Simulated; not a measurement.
# DySc2B2, PBE: a self-consistent calculation at fixed positions

Program: an electronic-structure code (development build), plane waves with its own PAW datasets. The cell is a known structure type with other elements put in, then strained and with its atoms displaced. It was generated, and needn't be a real material.

## Input

Lengths are in Å, energies in eV and positions fractional. Keys for the starting density, mixing and convergence are left out.

```yaml
crystal:
  lattice:
    - [-0.091391, 3.783197, 0.043484]
    - [3.872142, -0.091391, -0.054012]
    - [1.962562, 1.787788, -5.109594]
  atoms:
    - { symbol: Dy, position: [0.020751, 0.024019, 0.994228] }
    - { symbol: Sc, position: [0.752339, 0.24152, 0.494197] }
    - { symbol: Sc, position: [0.267015, 0.754846, 0.46918] }
    - { symbol: B, position: [0.335485, 0.373891, 0.234708] }
    - { symbol: B, position: [0.592179, 0.631593, 0.733504] }
kpoints:
  mp_grid: { grid: [5, 5, 4], shift: [0.0, 0.0, 0.5] }
magnetization:
  spin_polarized: false
scf:
  occupations: { method: fermi_dirac }
  lower_state_search: "off"
hamiltonian:
  pseudopotentials: { kind: paw }
  xc: pbe
basis:
  ecutwfc: 420
```

## Result

- Free energy: -15183.3946 eV per cell, -3036.6789 eV per atom (its zero depends on the PAW datasets)
- Energy extrapolated to zero smearing: -15183.0104 eV per cell
- Valence electrons: 48
- k-points at the start of the run: 50
- Spin: not polarised

Electrons near each atom are the smooth valence density's integral over a sphere (radii in Å: Dy 1.40, Sc 1.40, B 1.15). The spheres may overlap, only waves up to 11 Å⁻¹ are summed, and the values aren't ionic charges.

| Atom | Electrons |
|---|---|
| Dy 1 | 17.96 |
| Sc 2 | 10.22 |
| Sc 3 | 10.24 |
| B 4 | 2.80 |
| B 5 | 2.77 |

Long-wave Fourier components of the smooth valence density, as its integral over the cell times exp(-iG·r), in electrons:

| h k l | d, Å | Re | Im |
|---|---|---|---|
| 0 0 1 | 5.102 | -0.97 | -1.44 |
| 0 1 1 | 3.650 | 12.1 | -1.80 |
| 0 1 0 | 3.584 | 12.1 | -2.09 |
| 1 0 0 | 3.570 | 10.9 | -2.44 |
| 1 0 1 | 3.519 | 11.1 | -2.24 |
| 1 -1 0 | 2.769 | 2.49 | 1.71 |
| 1 1 1 | 2.641 | 1.89 | -2.82 |
| 0 1 2 | 2.589 | 11.6 | -0.90 |
| 1 0 -1 | 2.556 | 14.0 | -1.78 |
| 0 0 2 | 2.551 | 19.5 | 2.84 |
| 0 1 -1 | 2.520 | 11.1 | -2.12 |
| 1 0 2 | 2.501 | 13.4 | 0.30 |
| 1 -1 -1 | 2.471 | 21.1 | -2.14 |
| 1 -1 1 | 2.398 | 20.6 | 0.98 |

This state isn't known to be the ground state.
